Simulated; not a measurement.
# Ba2O6NaOs, a composed functional: a self-consistent calculation at fixed positions

Program: an electronic-structure code (development build), plane waves with its own PAW datasets. The cell is strained, with displaced atoms. It was generated, and needn't be a real material.

## Input

Lengths are in Å, energies in eV and positions fractional. Keys for the starting density, mixing and convergence are left out.

```yaml
crystal:
  lattice:
    - [-0.08473, 4.251887, 4.36502]
    - [4.104759, 0.106685, 4.173605]
    - [4.132986, 4.088699, 0.078458]
  atoms:
    - { symbol: Ba, position: [0.240722, 0.248742, 0.249078] }
    - { symbol: Ba, position: [0.759591, 0.74506, 0.75764] }
    - { symbol: O, position: [0.770911, 0.246771, 0.224553] }
    - { symbol: O, position: [0.23263, 0.783515, 0.224158] }
    - { symbol: O, position: [0.235234, 0.761848, 0.783396] }
    - { symbol: O, position: [0.775083, 0.230318, 0.795555] }
    - { symbol: O, position: [0.243309, 0.218813, 0.752859] }
    - { symbol: O, position: [0.762433, 0.759719, 0.236531] }
    - { symbol: Na, position: [0.504122, 0.471328, 0.529911] }
    - { symbol: Os, position: [0.008062, 0.002298, 0.998372] }
kpoints:
  mp_grid: { grid: [4, 4, 4], shift: [0.0, 0.5, 0.0] }
magnetization:
  spin_polarized: false
scf:
  occupations: { method: methfessel_paxton, width: 0.0184 }
  lower_state_search: "off"
hamiltonian:
  pseudopotentials: { kind: paw }
  xc:
    exchange: { pbe: { weight: 1.0, kappa: 1.295, mu: 0.2657 } }
    correlation: lda
basis:
  ecutwfc: 420
```

## Result

- Free energy: -28687.6382 eV per cell, -2868.7638 eV per atom (its zero depends on the PAW datasets)
- Energy extrapolated to zero smearing: -28687.6382 eV per cell
- Valence electrons: 81
- k-points at the start of the run: 32
- Spin: not polarised

Electrons near each atom are the smooth valence density's integral over a sphere (radii in Å: Ba 1.40, O 0.95, Na 1.40, Os 1.40). The spheres may overlap, only waves up to 11 Å⁻¹ are summed, and the values aren't ionic charges.

| Atom | Electrons |
|---|---|
| Ba 1 | 7.38 |
| Ba 2 | 7.38 |
| O 3 | 5.72 |
| O 4 | 5.76 |
| O 5 | 5.75 |
| O 6 | 5.81 |
| O 7 | 5.74 |
| O 8 | 5.66 |
| Na 9 | 8.65 |
| Os 10 | 15.95 |

Long-wave Fourier components of the smooth valence density, as the integral over the cell of the density times exp(-iG·r), in electrons:

| h k l | d, Å | Re | Im |
|---|---|---|---|
| 1 0 0 | 4.981 | 8.68 | -0.45 |
| 1 1 1 | 4.849 | 8.37 | -0.64 |
| 0 0 1 | 4.728 | 9.77 | 1.28 |
| 0 1 0 | 4.688 | 7.98 | -1.51 |
| 1 1 0 | 4.222 | 18.4 | -1.53 |
| 0 1 1 | 4.160 | 18.6 | 0.40 |
| 1 0 1 | 4.110 | 19.2 | -1.26 |
| 2 1 1 | 3.045 | 14.2 | -1.45 |
| 1 0 -1 | 3.003 | 13.5 | 1.45 |
| 1 -1 0 | 2.942 | 13.3 | -2.81 |
| 1 2 1 | 2.925 | 13.1 | -1.50 |
| 1 1 2 | 2.906 | 13.8 | 1.44 |
| 0 1 -1 | 2.855 | 12.7 | 1.95 |
| 2 1 0 | 2.606 | 0.95 | -1.90 |

This state isn't known to be the ground state.
